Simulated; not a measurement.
# PWO5Sr2, PBE: a self-consistent calculation at fixed positions

Program: an electronic-structure code (development build), plane waves with its own PAW datasets. The cell is a crystal's, with a point defect. It was generated, and needn't be a real material.

## Input

Lengths are in Å, energies in eV and positions fractional. Keys for the starting density, mixing and convergence are left out.

```yaml
crystal:
  lattice:
    - [-0.077083, 4.116002, 4.279512]
    - [3.931097, 0.030857, 4.171573]
    - [3.820493, 3.897458, 0.141461]
  atoms:
    - { symbol: P, position: [0.515377, 0.508236, 0.479252] }
    - { symbol: W, position: [0.005016, 0.951119, 0.99363] }
    - { symbol: O, position: [0.74501, 0.245296, 0.279055] }
    - { symbol: O, position: [0.296929, 0.719066, 0.275663] }
    - { symbol: O, position: [0.719588, 0.262989, 0.726423] }
    - { symbol: O, position: [0.253331, 0.322879, 0.716644] }
    - { symbol: O, position: [0.71217, 0.738394, 0.250714] }
    - { symbol: Sr, position: [0.255301, 0.251865, 0.245803] }
    - { symbol: Sr, position: [0.748969, 0.769517, 0.745426] }
kpoints:
  mp_grid: { grid: [4, 4, 4], shift: [0.5, 0.0, 0.0] }
magnetization:
  spin_polarized: false
scf:
  occupations: { method: fermi_dirac }
  lower_state_search: "off"
hamiltonian:
  pseudopotentials: { kind: paw }
  xc: pbe
basis:
  ecutwfc: 420
```

## Result

- Free energy: -21067.2178 eV per cell, -2340.8020 eV per atom (its zero depends on the PAW datasets)
- Energy extrapolated to zero smearing: -21067.0664 eV per cell
- Valence electrons: 69
- k-points at the start of the run: 32
- Spin: not polarised

Electrons near each atom are the smooth valence density's integral over a sphere (radii in Å: P 1.39, W 1.40, O 0.95, Sr 1.40). The spheres may overlap, only waves up to 11 Å⁻¹ are summed, and the values aren't ionic charges.

| Atom | Electrons |
|---|---|
| P 1 | 6.61 |
| W 2 | 12.10 |
| O 3 | 5.68 |
| O 4 | 5.74 |
| O 5 | 5.69 |
| O 6 | 5.62 |
| O 7 | 5.74 |
| Sr 8 | 8.03 |
| Sr 9 | 8.05 |

Long-wave Fourier components of the smooth valence density, as its integral over the cell times exp(-iG·r), in electrons:

| h k l | d, Å | Re | Im |
|---|---|---|---|
| 1 0 0 | 4.791 | 2.97 | 5.18 |
| 1 1 1 | 4.663 | -0.16 | -2.06 |
| 0 1 0 | 4.631 | 3.49 | -1.68 |
| 0 0 1 | 4.456 | 3.44 | -5.08 |
| 1 1 0 | 4.149 | 5.33 | 4.46 |
| 1 0 1 | 3.982 | 5.41 | 1.93 |
| 0 1 1 | 3.911 | 14.0 | 4.14 |
| 2 1 1 | 2.966 | 6.19 | 0.26 |
| 1 2 1 | 2.861 | 12.4 | 5.00 |
| 1 -1 0 | 2.860 | 12.3 | 1.62 |
| 1 0 -1 | 2.831 | 12.5 | -2.39 |
| 0 1 -1 | 2.788 | 4.49 | 3.46 |
| 1 1 2 | 2.726 | 11.8 | 4.44 |
| 2 1 0 | 2.526 | 5.53 | 5.80 |

This state isn't known to be the ground state.
